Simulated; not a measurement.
# N8TlV5, r2SCAN: a self-consistent calculation at fixed positions

Program: an electronic-structure code (development build), plane waves with its own PAW datasets. The cell is a known structure type with other elements put in, at an estimated volume. It was generated, and needn't be a real material.

## Input

Lengths are in Å, energies in eV and positions fractional. Keys for the starting density, mixing and convergence are left out.

```yaml
crystal:
  lattice:
    - [0.0, 2.83110716, 0.0]
    - [7.48943958, -1.41555358, 0.0]
    - [1.76014077, 0.0, -7.09114671]
  atoms:
    - { symbol: "N", position: [0.2955, 0.519, 0.6589] }
    - { symbol: "N", position: [0.7765, 0.481, 0.3411] }
    - { symbol: Tl, position: [0.0, 0.0, 0.0] }
    - { symbol: V, position: [0.555, 0.0, 0.5] }
    - { symbol: V, position: [0.1947, 0.3014, 0.5088] }
    - { symbol: V, position: [0.8933, 0.6986, 0.4912] }
    - { symbol: "N", position: [0.6219, 0.1698, 0.6832] }
    - { symbol: "N", position: [0.4521, 0.8302, 0.3168] }
    - { symbol: "N", position: [0.7024, 0.3228, 0.9987] }
    - { symbol: "N", position: [0.3796, 0.6772, 0.0013] }
    - { symbol: V, position: [0.8296, 0.5812, 0.8538] }
    - { symbol: V, position: [0.2484, 0.4188, 0.1462] }
    - { symbol: "N", position: [0.9471, 0.8522, 0.6756] }
    - { symbol: "N", position: [0.0949, 0.1478, 0.3244] }
kpoints:
  mp_grid: { grid: [6, 3, 3], shift: [0.0, 0.5, 0.0] }
magnetization:
  spin_polarized: false
scf:
  occupations: { method: fermi_dirac }
  lower_state_search: "off"
hamiltonian:
  pseudopotentials: { kind: paw }
  xc: r2scan
basis:
  ecutwfc: 500
```

## Result

- Free energy: -29128.4041 eV per cell, -2080.6003 eV per atom (its zero depends on the PAW datasets)
- Energy extrapolated to zero smearing: -29128.2993 eV per cell
- Valence electrons: 118
- k-points at the start of the run: 28
- Spin: not polarised

Electrons near each atom are the smooth valence density's integral over a sphere (radii in Å: N 1.02, Tl 1.40, V 1.40). The spheres may overlap, only waves up to 11 Å⁻¹ are summed, and the values aren't ionic charges.

| Atom | Electrons |
|---|---|
| N 1 | 4.86 |
| N 2 | 4.86 |
| Tl 3 | 11.19 |
| V 4 | 13.09 |
| V 5 | 13.00 |
| V 6 | 13.00 |
| N 7 | 4.79 |
| N 8 | 4.79 |
| N 9 | 4.81 |
| N 10 | 4.81 |
| V 11 | 12.98 |
| V 12 | 12.98 |
| N 13 | 4.89 |
| N 14 | 4.89 |

Long-wave Fourier components of the smooth valence density, as its integral over the cell times exp(-iG·r), in electrons:

| h k l | d, Å | Re | Im |
|---|---|---|---|
| 0 1 0 | 7.269 | -8.16 | 0.00 |
| 0 0 1 | 7.091 | -13.3 | 0.00 |
| 0 1 1 | 5.826 | -16.3 | 0.00 |
| 0 1 -1 | 4.557 | -1.45 | 0.00 |
| 0 2 0 | 3.634 | 8.82 | 0.00 |
| 0 2 1 | 3.606 | 26.2 | 0.00 |
| 0 0 2 | 3.546 | 25.4 | 0.00 |
| 0 1 2 | 3.540 | 0.64 | 0.00 |
| 0 2 -1 | 2.958 | 0.45 | 0.00 |
| 0 1 -2 | 2.921 | 17.1 | 0.00 |
| 0 2 2 | 2.913 | 10.2 | 0.00 |
| 1 0 0 | 2.779 | 8.26 | 0.68 |
| 1 -1 0 | 2.779 | 8.26 | 0.68 |
| 1 0 1 | 2.629 | -7.07 | 2.27 |

This state isn't known to be the ground state.
